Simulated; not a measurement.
# O4Cl2Cu2V2, PBE with on-site exact exchange: a self-consistent calculation at fixed positions

Program: an electronic-structure code (development build), plane waves with its own PAW datasets. The cell is a known structure type with other elements put in, at an estimated volume. It was generated, and needn't be a real material.

## Input

Lengths are in Å, energies in eV and positions fractional. Keys for the starting density, mixing and convergence are left out.

```yaml
crystal:
  lattice:
    - [6.65914328, 0.0, 0.0]
    - [0.0, 3.63304918, 0.0]
    - [-1.06284077, 0.0, 5.21050438]
  symmetry: { detect: false, time_reversal: true }
  atoms:
    - { symbol: O, position: [0.864, 0.25, 0.513] }
    - { symbol: O, position: [0.136, 0.75, 0.487] }
    - { symbol: O, position: [0.4, 0.25, 0.555] }
    - { symbol: O, position: [0.6, 0.75, 0.445] }
    - { symbol: Cl, position: [0.8182, 0.75, 0.036] }
    - { symbol: Cl, position: [0.1818, 0.25, 0.964] }
    - { symbol: Cu, position: [0.9092, 0.75, 0.6637], spin: 1.0 }
    - { symbol: Cu, position: [0.0908, 0.25, 0.3363], spin: 1.0 }
    - { symbol: V, position: [0.5954, 0.25, 0.3101], spin: 2.0 }
    - { symbol: V, position: [0.4046, 0.75, 0.6899], spin: 2.0 }
kpoints:
  mp_grid: { grid: [3, 5, 4], shift: [0.5, 0.5, 0.0] }
magnetization:
  spin_polarized: true
scf:
  occupations: { method: gaussian, width: 0.2047 }
  lower_state_search: standard
hamiltonian:
  pseudopotentials: { kind: paw }
  xc: pbe
  hubbard:
    projectors: all-electron-ortho-atomic
    sites:
      - { species: Cu, l: d, exx: { coeff: 0.14 } }
      - { species: V, l: d, exx: { coeff: 0.27 } }
basis:
  ecutwfc: 420
```

## Result

- Free energy: -23481.6928 eV per cell, -2348.1693 eV per atom (its zero depends on the PAW datasets)
- Energy extrapolated to zero smearing: -23481.6892 eV per cell
- Valence electrons: 102
- k-points at the start of the run: 31
- Spin: collinear
- Total spin moment of the cell: about 2.0 μB

Electrons near each atom are the smooth valence density's integral over a sphere (radii in Å: O 0.95, Cl 1.28, Cu 1.40, V 1.40). The spheres may overlap, only waves up to 11 Å⁻¹ are summed, and the values aren't ionic charges. The spin moments are the program's own, from other spheres that don't overlap.

| Atom | Electrons | Spin moment, μB |
|---|---|---|
| O 1 | 5.76 | -0.24 |
| O 2 | 5.76 | -0.24 |
| O 3 | 5.81 | -0.04 |
| O 4 | 5.81 | -0.04 |
| Cl 5 | 6.32 | -0.02 |
| Cl 6 | 6.32 | -0.02 |
| Cu 7 | 19.10 | -0.62 |
| Cu 8 | 19.10 | -0.62 |
| V 9 | 12.56 | 1.43 |
| V 10 | 12.56 | 1.43 |

Long-wave Fourier components of the smooth valence density, as its integral over the cell times exp(-iG·r), in electrons:

| h k l | d, Å | Re | Im |
|---|---|---|---|
| 1 0 0 | 6.525 | 14.3 | 0.00 |
| 0 0 1 | 5.210 | -36.2 | 0.00 |
| 1 0 -1 | 4.538 | -1.59 | 0.00 |
| 1 0 1 | 3.725 | -4.61 | 0.00 |
| 2 0 0 | 3.262 | 15.1 | 0.00 |
| 1 1 0 | 3.174 | -11.8 | 0.00 |
| 1 -1 0 | 3.174 | 11.8 | 0.00 |
| 2 0 -1 | 3.053 | 24.9 | 0.00 |
| 0 1 1 | 2.980 | -34.5 | 0.00 |
| 0 1 -1 | 2.980 | 34.5 | 0.00 |
| 1 1 -1 | 2.836 | 6.72 | 0.00 |
| 1 -1 -1 | 2.836 | -6.72 | 0.00 |
| 1 0 -2 | 2.606 | -6.70 | 0.00 |
| 0 0 2 | 2.605 | -4.04 | 0.00 |

This state isn't known to be the ground state.
